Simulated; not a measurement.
# RuNaO2, PBE with spin-orbit coupling: a self-consistent calculation at fixed positions

Program: an electronic-structure code (development build), plane waves with its own PAW datasets. The cell is strained, with displaced atoms. It was generated, and needn't be a real material.

## Input

Lengths are in Å, energies in eV and positions fractional. Keys for the starting density, mixing and convergence are left out.

```yaml
crystal:
  lattice:
    - [1.418858, 2.701333, 0.038744]
    - [-1.565842, 2.786195, 0.05558]
    - [0.018332, -1.729984, 5.310808]
  atoms:
    - { symbol: Ru, position: [0.492849, 0.472429, 0.475502], spin: 2, spin_axis: [0.46497, 0.88524, 0.0127] }
    - { symbol: Na, position: [0.992407, 0.96231, 0.99614] }
    - { symbol: O, position: [0.300042, 0.227525, 0.714604] }
    - { symbol: O, position: [0.75953, 0.759965, 0.310687] }
kpoints:
  mp_grid: { grid: [7, 7, 4], shift: [0.5, 0.0, 0.0] }
magnetization:
  noncollinear: true
  spin_orbit: true
scf:
  occupations: { method: gaussian, width: 0.0537 }
hamiltonian:
  pseudopotentials: { kind: paw_fr }
  xc: pbe
basis:
  ecutwfc: 420
```

## Result

- Free energy: -8500.4538 eV per cell, -2125.1134 eV per atom (its zero depends on the PAW datasets)
- Energy extrapolated to zero smearing: -8500.4530 eV per cell
- Valence electrons: 37
- k-points at the start of the run: 196
- Spin: spinor wavefunctions
- Total spin moment of the cell: about (0.5, 0.5, -0.7) μB

Electrons near each atom are the smooth valence density's integral over a sphere (radii in Å: Ru 1.40, Na 1.40, O 0.95). The spheres may overlap, only waves up to 11 Å⁻¹ are summed, and the values aren't ionic charges. The spin moments are the program's own, under a smooth weight round each atom that overlaps its neighbours', so an atom can show some of a neighbour's spin and they needn't add up to the total.

| Atom | Electrons | Spin moment (x, y, z), μB |
|---|---|---|
| Ru 1 | 15.55 | 0.36, 0.31, -0.48 |
| Na 2 | 8.55 | 0.01, 0.00, -0.01 |
| O 3 | 5.65 | 0.08, 0.07, -0.10 |
| O 4 | 5.78 | 0.10, 0.09, -0.14 |

Long-wave Fourier components of the smooth valence density, as the integral over the cell of the density times exp(-iG·r), in electrons:

| h k l | d, Å | Re | Im |
|---|---|---|---|
| 0 0 1 | 5.340 | -8.50 | -1.53 |
| 1 1 -1 | 2.684 | 0.15 | 0.96 |
| 0 0 2 | 2.670 | 7.67 | 3.99 |
| 0 1 0 | 2.656 | -1.43 | 0.03 |
| 1 1 0 | 2.620 | 6.26 | 4.83 |
| 1 0 0 | 2.531 | -2.92 | 0.11 |
| 0 1 -1 | 2.523 | 6.48 | 0.53 |
| 1 0 -1 | 2.433 | 6.87 | 0.03 |
| 0 1 1 | 2.255 | 18.6 | 3.49 |
| 1 1 -2 | 2.225 | 18.0 | 0.77 |
| 1 0 1 | 2.165 | 18.4 | 0.00 |
| 1 1 1 | 2.119 | 0.96 | -1.06 |
| 0 1 -2 | 2.030 | 2.18 | 2.40 |
| 1 0 -2 | 1.992 | 3.67 | 1.37 |

This state isn't known to be the ground state.
